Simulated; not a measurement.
# Te4Se2Lu2, a composed functional +U: a self-consistent calculation at fixed positions

Program: an electronic-structure code (development build), plane waves with its own PAW datasets. The cell is a known structure type with other elements put in, then strained and with its atoms displaced. It was generated, and needn't be a real material.

## Input

Lengths are in Å, energies in eV and positions fractional. Keys for the starting density, mixing and convergence are left out.

```yaml
crystal:
  lattice:
    - [4.221585, -0.007376, 0.032281]
    - [2.1326, -12.753574, -0.214223]
    - [-0.032371, -0.078129, -4.136769]
  atoms:
    - { symbol: Te, position: [0.930749, 0.146731, 0.770202] }
    - { symbol: Te, position: [0.063709, 0.86152, 0.2488] }
    - { symbol: Te, position: [0.539909, 0.864634, 0.705046] }
    - { symbol: Te, position: [0.403125, 0.15904, 0.236642] }
    - { symbol: Se, position: [0.312097, 0.410591, 0.771631] }
    - { symbol: Se, position: [0.700975, 0.589302, 0.233579] }
    - { symbol: Lu, position: [0.164773, 0.652896, 0.759688] }
    - { symbol: Lu, position: [0.811246, 0.355703, 0.274122] }
kpoints:
  mp_grid: { grid: [4, 2, 4], shift: [0.5, 0.0, 0.0] }
magnetization:
  spin_polarized: false
scf:
  occupations: { method: fermi_dirac }
  lower_state_search: "off"
hamiltonian:
  pseudopotentials: { kind: paw }
  xc:
    exchange: { pbe: { weight: 1.0, kappa: 0.715, mu: 0.1952 } }
    correlation: lda
  hubbard:
    projectors: all-electron-ortho-atomic
    sites: [{ species: Te, l: p, u_eff: 4.26 }]
basis:
  ecutwfc: 420
```

## Result

- Free energy: -68605.8840 eV per cell, -8575.7355 eV per atom (its zero depends on the PAW datasets)
- Energy extrapolated to zero smearing: -68605.8614 eV per cell
- Valence electrons: 146
- k-points at the start of the run: 16
- Spin: not polarised

Electrons near each atom are the smooth valence density's integral over a sphere (radii in Å: Te 1.40, Se 1.40, Lu 1.40). The spheres may overlap, only waves up to 11 Å⁻¹ are summed, and the values aren't ionic charges.

| Atom | Electrons |
|---|---|
| Te 1 | 14.19 |
| Te 2 | 14.20 |
| Te 3 | 14.21 |
| Te 4 | 14.24 |
| Se 5 | 15.11 |
| Se 6 | 15.10 |
| Lu 7 | 22.63 |
| Lu 8 | 22.67 |

Eigenvalues of the Hubbard occupation matrices (for one spin):

- Te 1 5p: 0.57 0.64 0.88
- Te 2 5p: 0.57 0.65 0.87
- Te 3 5p: 0.59 0.64 0.88
- Te 4 5p: 0.60 0.64 0.87

Long-wave Fourier components of the smooth valence density, as its integral over the cell times exp(-iG·r), in electrons:

| h k l | d, Å | Re | Im |
|---|---|---|---|
| 0 1 0 | 12.743 | -17.4 | -1.12 |
| 0 2 0 | 6.372 | -14.1 | 2.18 |
| 0 3 0 | 4.248 | -2.44 | 3.52 |
| 1 1 0 | 4.167 | 13.0 | -1.23 |
| 1 0 0 | 4.162 | 9.15 | -1.71 |
| 0 0 1 | 4.134 | 0.59 | -0.41 |
| 0 1 1 | 3.976 | -19.9 | 0.12 |
| 0 1 -1 | 3.890 | 15.6 | -2.53 |
| 1 2 0 | 3.786 | -19.4 | -1.78 |
| 1 -1 0 | 3.774 | -16.8 | -5.61 |
| 0 2 1 | 3.528 | 15.7 | -8.37 |
| 0 2 -1 | 3.411 | -13.2 | -8.29 |
| 1 3 0 | 3.257 | 4.37 | 0.97 |
| 1 -2 0 | 3.245 | 3.26 | 7.67 |

This state isn't known to be the ground state.
